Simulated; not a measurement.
# Ni2LaSi2, PBEsol with spin-orbit coupling: a self-consistent calculation at fixed positions

Program: an electronic-structure code (development build), plane waves with its own PAW datasets. The cell is a known structure type with other elements put in, at an estimated volume. It was generated, and needn't be a real material.

## Input

Lengths are in Å, energies in eV and positions fractional. Keys for the starting density, mixing and convergence are left out.

```yaml
crystal:
  lattice:
    - [0.0, 4.053441, 0.0]
    - [4.053441, 0.0, 0.0]
    - [2.026721, 2.026721, -4.885021]
  atoms:
    - { symbol: Ni, position: [0.75, 0.25, 0.5] }
    - { symbol: Ni, position: [0.25, 0.75, 0.5] }
    - { symbol: La, position: [0.0, 0.0, 0.0] }
    - { symbol: Si, position: [0.372, 0.372, 0.256] }
    - { symbol: Si, position: [0.628, 0.628, 0.744] }
kpoints:
  mp_grid: { grid: [5, 5, 4], shift: [0.0, 0.0, 0.5] }
magnetization:
  noncollinear: true
  spin_orbit: true
scf:
  occupations: { method: fermi_dirac }
hamiltonian:
  pseudopotentials: { kind: paw_fr }
  xc: pbesol
basis:
  ecutwfc: 420
```

## Result

- Free energy: -19024.1631 eV per cell, -3804.8326 eV per atom (its zero depends on the PAW datasets)
- Energy extrapolated to zero smearing: -19024.0950 eV per cell
- Valence electrons: 55
- k-points at the start of the run: 30
- Spin: spinor wavefunctions, with every site's spin moment under 0.01 μB

Electrons near each atom are the smooth valence density's integral over a sphere (radii in Å: Ni 1.38, La 1.40, Si 1.40). The spheres may overlap, only waves up to 11 Å⁻¹ are summed, and the values aren't ionic charges.

| Atom | Electrons |
|---|---|
| Ni 1 | 17.84 |
| Ni 2 | 17.84 |
| La 3 | 8.28 |
| Si 4 | 3.60 |
| Si 5 | 3.60 |

Long-wave Fourier components of the smooth valence density, as its integral over the cell times exp(-iG·r), in electrons:

| h k l | d, Å | Re | Im |
|---|---|---|---|
| 0 0 1 | 4.885 | -25.0 | 0.00 |
| 0 1 0 | 3.744 | 3.09 | 0.00 |
| 0 1 1 | 3.744 | 3.09 | 0.00 |
| 1 0 0 | 3.744 | 3.09 | 0.00 |
| 1 0 1 | 3.744 | 3.09 | 0.00 |
| 1 1 1 | 2.866 | -21.1 | 0.00 |
| 1 -1 0 | 2.866 | -21.1 | 0.00 |
| 0 1 2 | 2.539 | 3.72 | 0.00 |
| 0 1 -1 | 2.539 | 3.72 | 0.00 |
| 1 0 2 | 2.539 | 3.72 | 0.00 |
| 1 0 -1 | 2.539 | 3.72 | 0.00 |
| 1 1 0 | 2.472 | 27.0 | 0.00 |
| 1 1 2 | 2.472 | 27.0 | 0.00 |
| 1 -1 1 | 2.472 | 27.0 | 0.00 |

This state isn't known to be the ground state.
